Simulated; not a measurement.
# ZrS2, a composed functional: a self-consistent calculation at fixed positions

Program: an electronic-structure code (development build), plane waves with its own PAW datasets. The cell is a known structure type with other elements put in, then strained and with its atoms displaced. It was generated, and needn't be a real material.

## Input

Lengths are in Å, energies in eV and positions fractional. Keys for the starting density, mixing and convergence are left out.

```yaml
crystal:
  lattice:
    - [1.778605, 3.202424, 0.029451]
    - [-1.826541, 3.2301, -0.072924]
    - [0.166905, -0.040919, 6.066518]
  atoms:
    - { symbol: Zr, position: [0.124278, 0.833518, 0.992435] }
    - { symbol: S, position: [0.371315, 0.363915, 0.256317] }
    - { symbol: S, position: [0.629349, 0.70905, 0.702885] }
kpoints:
  mp_grid: { grid: [4, 4, 2], shift: [0, 0, 0] }
magnetization:
  spin_polarized: false
scf:
  occupations: { method: fermi_dirac }
hamiltonian:
  pseudopotentials: { kind: paw }
  xc: { preset: r2scan0, exx: 0.327 }
basis:
  ecutwfc: 500
```

## Result

The hybrid ran on the mesh above. Its free energy and density were then corrected to a 6×6×3 mesh, by adding the change that an r2SCAN run showed between the two meshes.

- Free energy: -6009.3887 eV per cell, -2003.1296 eV per atom (its zero depends on the PAW datasets)
- Valence electrons: 24
- k-points at the start of the run: 20
- Spin: not polarised

Electrons near each atom are the smooth valence density's integral over a sphere (radii in Å: Zr 1.40, S 1.32). The spheres may overlap, only waves up to 11 Å⁻¹ are summed, and the values aren't ionic charges.

| Atom | Electrons |
|---|---|
| Zr 1 | 10.00 |
| S 2 | 5.45 |
| S 3 | 5.33 |

Long-wave Fourier components of the smooth valence density, as its integral over the cell times exp(-iG·r), in electrons:

| h k l | d, Å | Re | Im |
|---|---|---|---|
| 0 0 1 | 6.059 | 7.94 | 0.29 |
| 1 1 0 | 3.216 | 4.24 | 2.10 |
| 0 1 0 | 3.162 | 0.41 | 5.97 |
| 1 0 0 | 3.123 | 0.36 | -4.30 |
| 0 0 2 | 3.030 | 0.83 | -0.76 |
| 0 1 -1 | 2.869 | 7.20 | 2.97 |
| 1 1 -1 | 2.856 | 1.25 | 2.71 |
| 1 1 1 | 2.825 | 9.91 | 1.20 |
| 1 0 1 | 2.824 | 1.05 | -4.06 |
| 0 1 1 | 2.741 | -1.22 | 5.14 |
| 1 0 -1 | 2.729 | 6.98 | -4.26 |
| 0 1 -2 | 2.250 | 2.89 | 2.72 |
| 1 0 2 | 2.221 | 4.95 | -1.89 |
| 1 1 -2 | 2.219 | 4.74 | 0.08 |

This state isn't known to be the ground state.
